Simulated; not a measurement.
# DyEu2In8, PBE: a self-consistent calculation at fixed positions

Program: an electronic-structure code (development build), plane waves with its own PAW datasets. The cell is a known structure type with other elements put in, at an estimated volume. It was generated, and needn't be a real material.

## Input

Lengths are in Å, energies in eV and positions fractional. Keys for the starting density, mixing and convergence are left out.

```yaml
crystal:
  lattice:
    - [4.80548, 0.0, 0.0]
    - [0.0, 4.80548, 0.0]
    - [0.0, 0.0, 12.610395]
  atoms:
    - { symbol: Dy, position: [0.0, 0.0, 0.0] }
    - { symbol: Eu, position: [0.0, 0.0, 0.30704] }
    - { symbol: Eu, position: [0.0, 0.0, 0.69296] }
    - { symbol: In, position: [0.5, 0.0, 0.5] }
    - { symbol: In, position: [0.0, 0.5, 0.5] }
    - { symbol: In, position: [0.5, 0.0, 0.11944] }
    - { symbol: In, position: [0.0, 0.5, 0.11944] }
    - { symbol: In, position: [0.5, 0.0, 0.88056] }
    - { symbol: In, position: [0.0, 0.5, 0.88056] }
    - { symbol: In, position: [0.5, 0.5, 0.30563] }
    - { symbol: In, position: [0.5, 0.5, 0.69437] }
kpoints:
  mp_grid: { grid: [4, 4, 2], shift: [0.5, 0.5, 0.0] }
magnetization:
  spin_polarized: false
scf:
  occupations: { method: fermi_dirac }
  lower_state_search: "off"
hamiltonian:
  pseudopotentials: { kind: paw }
  xc: pbe
basis:
  ecutwfc: 420
```

## Result

- Free energy: -72906.7532 eV per cell, -6627.8867 eV per atom (its zero depends on the PAW datasets)
- Energy extrapolated to zero smearing: -72905.5225 eV per cell
- Valence electrons: 158
- k-points at the start of the run: 6
- Spin: not polarised

Electrons near each atom are the smooth valence density's integral over a sphere (radii in Å: Dy 1.40, Eu 1.40, In 1.40). The spheres may overlap, only waves up to 11 Å⁻¹ are summed, and the values aren't ionic charges.

| Atom | Electrons |
|---|---|
| Dy 1 | 18.29 |
| Eu 2 | 14.73 |
| Eu 3 | 14.73 |
| In 4 | 11.38 |
| In 5 | 11.38 |
| In 6 | 11.56 |
| In 7 | 11.56 |
| In 8 | 11.56 |
| In 9 | 11.56 |
| In 10 | 11.39 |
| In 11 | 11.39 |

Long-wave Fourier components of the smooth valence density, as its integral over the cell times exp(-iG·r), in electrons:

| h k l | d, Å | Re | Im |
|---|---|---|---|
| 0 0 1 | 12.610 | 11.0 | 0.00 |
| 0 0 2 | 6.305 | 4.18 | 0.00 |
| 0 1 0 | 4.806 | 22.2 | 0.00 |
| 1 0 0 | 4.806 | 22.2 | 0.00 |
| 0 1 1 | 4.490 | 13.8 | 0.00 |
| 0 1 -1 | 4.490 | 13.8 | 0.00 |
| 1 0 1 | 4.490 | 13.8 | 0.00 |
| 1 0 -1 | 4.490 | 13.8 | 0.00 |
| 0 0 3 | 4.204 | 10.2 | 0.00 |
| 0 1 2 | 3.822 | 11.1 | 0.00 |
| 0 1 -2 | 3.822 | 11.1 | 0.00 |
| 1 0 2 | 3.822 | 11.1 | 0.00 |
| 1 0 -2 | 3.822 | 11.1 | 0.00 |
| 1 1 0 | 3.398 | 1.56 | 0.00 |

This state isn't known to be the ground state.
